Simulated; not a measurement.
# YZn2S4Sb, ωPBEh: a self-consistent calculation at fixed positions

Program: an electronic-structure code (development build), plane waves with its own PAW datasets. The cell is a known structure type with other elements put in, then strained and with its atoms displaced. It was generated, and needn't be a real material.

## Input

Lengths are in Å, energies in eV and positions fractional. Keys for the starting density, mixing and convergence are left out.

```yaml
crystal:
  lattice:
    - [-3.319239, 3.333225, 4.115981]
    - [3.306799, -3.324369, 4.098603]
    - [3.312674, 3.317804, -4.108754]
  atoms:
    - { symbol: "Y", position: [0.039562, 0.016213, 0.015373] }
    - { symbol: Zn, position: [0.747618, 0.22736, 0.50267] }
    - { symbol: Zn, position: [0.251839, 0.732255, 0.502288] }
    - { symbol: S, position: [0.86768, 0.451943, 0.989372] }
    - { symbol: S, position: [0.515303, 0.544451, 0.380455] }
    - { symbol: S, position: [0.4431, 0.870433, 0.02273] }
    - { symbol: S, position: [0.154558, 0.144725, 0.616146] }
    - { symbol: Sb, position: [0.502035, 0.513216, 0.998188] }
kpoints:
  mp_grid: { grid: [2, 2, 3], shift: [0, 0, 0] }
magnetization:
  spin_polarized: false
scf:
  occupations: { method: fermi_dirac, width: 0.0214 }
hamiltonian:
  pseudopotentials: { kind: paw }
  xc: wpbeh
basis:
  ecutwfc: 420
```

## Result

The hybrid ran on the mesh above. Its free energy and density were then corrected to a 4×4×4 mesh, by adding the change that a PBE run showed between the two meshes.

- Free energy: -20587.2963 eV per cell, -2573.4120 eV per atom (its zero depends on the PAW datasets)
- Valence electrons: 74
- k-points at the start of the run: 8
- Spin: not polarised

Electrons near each atom are the smooth valence density's integral over a sphere (radii in Å: Y 1.40, Zn 1.40, S 1.32, Sb 1.40). The spheres may overlap, only waves up to 11 Å⁻¹ are summed, and the values aren't ionic charges.

| Atom | Electrons |
|---|---|
| Y 1 | 8.61 |
| Zn 2 | 11.18 |
| Zn 3 | 11.19 |
| S 4 | 5.44 |
| S 5 | 5.49 |
| S 6 | 5.56 |
| S 7 | 5.49 |
| Sb 8 | 13.59 |

Long-wave Fourier components of the smooth valence density, as its integral over the cell times exp(-iG·r), in electrons:

| h k l | d, Å | Re | Im |
|---|---|---|---|
| 1 0 0 | 5.175 | -7.78 | -3.43 |
| 0 1 -1 | 5.164 | -8.34 | 0.57 |
| 1 0 -1 | 5.162 | -6.06 | -2.32 |
| 0 1 0 | 5.147 | -6.71 | -0.18 |
| 1 -1 0 | 4.696 | -0.26 | 2.42 |
| 0 0 1 | 4.687 | 1.02 | -0.69 |
| 1 1 -1 | 4.107 | -7.90 | -5.97 |
| 1 -1 1 | 3.325 | 23.5 | -3.44 |
| 1 -1 -1 | 3.310 | 22.0 | -2.37 |
| 2 0 -1 | 3.097 | 30.1 | 7.64 |
| 1 1 -2 | 3.090 | 30.9 | -8.17 |
| 1 1 0 | 3.088 | 30.3 | -9.35 |
| 0 2 -1 | 3.086 | 30.4 | 11.7 |
| 2 -1 0 | 2.799 | -3.09 | -7.07 |

This state isn't known to be the ground state.
